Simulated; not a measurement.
# Eu3Ga4Ni4, r2SCAN: a self-consistent calculation at fixed positions

Program: an electronic-structure code (development build), plane waves with its own PAW datasets. The cell matches entry 1524287 of the Crystallography Open Database, at 1.026 times its volume per atom.

## Input

Lengths are in Å, energies in eV and positions fractional. Keys for the starting density, mixing and convergence are left out.

```yaml
crystal:
  lattice:
    - [-3.78504, 3.78504, 3.78504]
    - [3.78504, -3.78504, 3.78504]
    - [3.78504, 3.78504, -3.78504]
  atoms:
    - { symbol: Eu, position: [0.0, 0.5, 0.5] }
    - { symbol: Eu, position: [0.5, 0.0, 0.5] }
    - { symbol: Eu, position: [0.5, 0.5, 0.0] }
    - { symbol: Ga, position: [0.58, 0.58, 0.58] }
    - { symbol: Ga, position: [0.42, 0.0, 0.0] }
    - { symbol: Ga, position: [0.0, 0.0, 0.42] }
    - { symbol: Ga, position: [0.0, 0.42, 0.0] }
    - { symbol: Ni, position: [0.24, 0.24, 0.24] }
    - { symbol: Ni, position: [0.76, 0.0, 0.0] }
    - { symbol: Ni, position: [0.0, 0.0, 0.76] }
    - { symbol: Ni, position: [0.0, 0.76, 0.0] }
kpoints:
  mp_grid: { grid: [4, 4, 4], shift: [0.5, 0.5, 0.5] }
magnetization:
  spin_polarized: false
scf:
  occupations: { method: methfessel_paxton, width: 0.0514 }
hamiltonian:
  pseudopotentials: { kind: paw }
  xc: r2scan
basis:
  ecutwfc: 500
```

## Result

- Free energy: -64865.4968 eV per cell, -5896.8633 eV per atom (its zero depends on the PAW datasets)
- Energy extrapolated to zero smearing: -64865.4959 eV per cell
- Valence electrons: 175
- k-points at the start of the run: 32 (the crystal's symmetry wasn't imposed)
- Spin: not polarised

Electrons near each atom are the smooth valence density's integral over a sphere (radii in Å: Eu 1.40, Ga 1.40, Ni 1.38). The spheres may overlap, only waves up to 11 Å⁻¹ are summed, and the values aren't ionic charges.

| Atom | Electrons |
|---|---|
| Eu 1 | 14.76 |
| Eu 2 | 14.76 |
| Eu 3 | 14.76 |
| Ga 4 | 12.16 |
| Ga 5 | 12.16 |
| Ga 6 | 12.16 |
| Ga 7 | 12.16 |
| Ni 8 | 17.73 |
| Ni 9 | 17.73 |
| Ni 10 | 17.73 |
| Ni 11 | 17.73 |

Long-wave Fourier components of the smooth valence density, as its integral over the cell times exp(-iG·r), in electrons:

| h k l | d, Å | Re | Im |
|---|---|---|---|
| 0 0 1 | 5.353 | 24.0 | 0.01 |
| 0 1 0 | 5.353 | 24.0 | 0.00 |
| 0 1 -1 | 5.353 | 24.0 | 0.00 |
| 1 0 0 | 5.353 | 24.0 | -0.01 |
| 1 0 -1 | 5.353 | 24.0 | 0.01 |
| 1 -1 0 | 5.353 | 24.0 | 0.00 |
| 1 1 -1 | 3.785 | 2.22 | 0.00 |
| 1 -1 1 | 3.785 | 2.22 | 0.00 |
| 1 -1 -1 | 3.785 | 2.22 | 0.00 |
| 2 -1 -1 | 3.091 | -10.1 | -9.29 |
| 0 1 1 | 3.091 | -10.2 | 9.28 |
| 0 1 -2 | 3.091 | -10.1 | 9.29 |
| 0 2 -1 | 3.091 | -10.2 | -9.27 |
| 1 0 1 | 3.091 | -10.2 | 9.27 |

This state isn't known to be the ground state.
